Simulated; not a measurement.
# KCl4, r2SCAN: a self-consistent calculation at fixed positions

Program: an electronic-structure code (development build), plane waves with its own PAW datasets. The system is an isolated atom, molecule or cluster in a periodic box.

## Input

Lengths are in Å, energies in eV and positions fractional. Keys for the starting density, mixing and convergence are left out.

```yaml
crystal:
  lattice:
    - [13.880141, 0.0, 0.0]
    - [0.0, 10.800782, 0.0]
    - [0.0, 0.0, 13.729146]
  atoms:
    - { symbol: K, position: [0.503537412, 0.492563865, 0.497531695] }
    - { symbol: Cl, position: [0.360275072, 0.451844459, 0.360328873] }
    - { symbol: Cl, position: [0.351601159, 0.506559469, 0.643350274] }
    - { symbol: Cl, position: [0.644482365, 0.548155541, 0.64453188] }
    - { symbol: Cl, position: [0.648398841, 0.480286236, 0.35546812] }
kpoints:
  mp_grid: { grid: [1, 1, 1], shift: [0.0, 0.0, 0.0] }
magnetization:
  spin_polarized: true
scf:
  occupations: { method: gaussian, width: 0.072 }
hamiltonian:
  pseudopotentials: { kind: paw }
  xc: r2scan
basis:
  ecutwfc: 500
```

## Result

- Free energy: -5876.4857 eV per cell, -1175.2971 eV per atom (its zero depends on the PAW datasets)
- Energy extrapolated to zero smearing: -5876.4855 eV per cell
- Valence electrons: 37
- k-points at the start of the run: 1
- Spin: collinear
- Total spin moment of the cell: about -3.0 μB

Electrons near each atom are the smooth valence density's integral over a sphere (radii in Å: K 1.40, Cl 1.28). The spheres may overlap, only waves up to 11 Å⁻¹ are summed, and the values aren't ionic charges. The spin moments are the program's own, from other spheres that don't overlap.

| Atom | Electrons | Spin moment, μB |
|---|---|---|
| K 1 | 7.90 | 0.01 |
| Cl 2 | 5.96 | -0.61 |
| Cl 3 | 5.93 | -0.67 |
| Cl 4 | 5.94 | -0.66 |
| Cl 5 | 5.95 | -0.63 |

Long-wave Fourier components of the smooth valence density, as its integral over the cell times exp(-iG·r), in electrons:

| h k l | d, Å | Re | Im |
|---|---|---|---|
| 1 0 0 | 13.880 | -25.1 | 0.30 |
| 0 0 1 | 13.729 | -25.4 | -0.05 |
| 0 1 0 | 10.801 | -34.3 | -0.94 |
| 1 0 1 | 9.761 | 18.5 | 0.10 |
| 1 0 -1 | 9.761 | 17.9 | -0.29 |
| 1 1 0 | 8.524 | 21.2 | 0.48 |
| 1 -1 0 | 8.524 | 25.5 | -0.99 |
| 0 1 1 | 8.489 | 19.8 | 0.77 |
| 0 1 -1 | 8.489 | 27.5 | 0.72 |
| 1 1 1 | 7.242 | -14.1 | -1.08 |
| 1 1 -1 | 7.242 | -17.4 | 0.02 |
| 1 -1 1 | 7.242 | -21.2 | 0.89 |
| 1 -1 -1 | 7.242 | -15.4 | 0.47 |
| 2 0 0 | 6.940 | 1.34 | -0.26 |

This state isn't known to be the ground state.
